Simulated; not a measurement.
# P4O10, a composed functional: a self-consistent calculation at fixed positions

Program: an electronic-structure code (development build), plane waves with its own PAW datasets. The cell is a known structure type with other elements put in, at an estimated volume, with no exact symmetry. It was generated, and needn't be a real material.

## Input

Lengths are in Å, energies in eV and positions fractional. Keys for the starting density, mixing and convergence are left out.

```yaml
crystal:
  lattice:
    - [-0.00113583, 4.09520499, 2.65831868]
    - [0.00535632, -4.09767614, 2.66212715]
    - [8.23360844, -0.00529016, -2.65368415]
  atoms:
    - { symbol: P, position: [0.351875, 0.004624, 0.350224] }
    - { symbol: P, position: [0.64036, 0.975686, 0.655787] }
    - { symbol: P, position: [0.752511, 0.935132, 0.162228] }
    - { symbol: P, position: [0.754385, 0.599999, 0.839103] }
    - { symbol: O, position: [0.506353, 0.343007, 0.39121] }
    - { symbol: O, position: [0.978572, 0.118034, 0.610351] }
    - { symbol: O, position: [0.844962, 0.189577, 0.095896] }
    - { symbol: O, position: [0.084799, 0.758232, 0.885743] }
    - { symbol: O, position: [0.450486, 0.816125, 0.239103] }
    - { symbol: O, position: [0.607323, 0.243166, 0.769739] }
    - { symbol: O, position: [0.986856, 0.843115, 0.275372] }
    - { symbol: O, position: [0.578011, 0.715075, 0.718573] }
    - { symbol: O, position: [0.36492, 0.839915, 0.49369] }
    - { symbol: O, position: [0.611126, 0.607825, 0.008572] }
kpoints:
  mp_grid: { grid: [4, 4, 3], shift: [0.5, 0.0, 0.5] }
magnetization:
  spin_polarized: false
scf:
  occupations: { method: fermi_dirac }
  lower_state_search: "off"
hamiltonian:
  pseudopotentials: { kind: paw }
  xc:
    exchange: { pbe: { weight: 1.0, kappa: 1.154, mu: 0.1537 } }
    correlation: { pbe: { weight: 1.0, beta: 0.0742 } }
basis:
  ecutwfc: 420
```

## Result

- Free energy: -8598.8173 eV per cell, -614.2012 eV per atom (its zero depends on the PAW datasets)
- Energy extrapolated to zero smearing: -8598.8173 eV per cell
- Valence electrons: 80
- k-points at the start of the run: 24
- Spin: not polarised

Electrons near each atom are the smooth valence density's integral over a sphere (radii in Å: P 1.39, O 0.95). The spheres may overlap, only waves up to 11 Å⁻¹ are summed, and the values aren't ionic charges.

| Atom | Electrons |
|---|---|
| P 1 | 9.90 |
| P 2 | 9.41 |
| P 3 | 8.87 |
| P 4 | 9.35 |
| O 5 | 5.88 |
| O 6 | 5.66 |
| O 7 | 5.94 |
| O 8 | 5.92 |
| O 9 | 6.06 |
| O 10 | 6.06 |
| O 11 | 5.98 |
| O 12 | 6.23 |
| O 13 | 6.02 |
| O 14 | 5.82 |

Long-wave Fourier components of the smooth valence density, as its integral over the cell times exp(-iG·r), in electrons:

| h k l | d, Å | Re | Im |
|---|---|---|---|
| 0 0 1 | 8.236 | -1.16 | 0.03 |
| 0 1 0 | 4.311 | 11.5 | 11.8 |
| 0 1 -1 | 4.306 | -10.7 | 10.3 |
| 1 0 0 | 4.306 | -11.2 | 11.7 |
| 1 0 -1 | 4.305 | 12.7 | 10.9 |
| 0 0 2 | 4.118 | -8.53 | 0.41 |
| 1 -1 0 | 4.096 | 0.28 | 0.02 |
| 1 -1 -1 | 3.670 | 1.80 | -1.66 |
| 1 -1 1 | 3.666 | 2.09 | 0.23 |
| 0 1 1 | 3.467 | -5.66 | -1.19 |
| 1 0 1 | 3.463 | 0.65 | 9.16 |
| 1 0 -2 | 3.461 | -7.25 | 0.12 |
| 0 1 -2 | 3.460 | 0.58 | 4.97 |
| 1 -1 -2 | 2.906 | -22.1 | 2.74 |

This state isn't known to be the ground state.
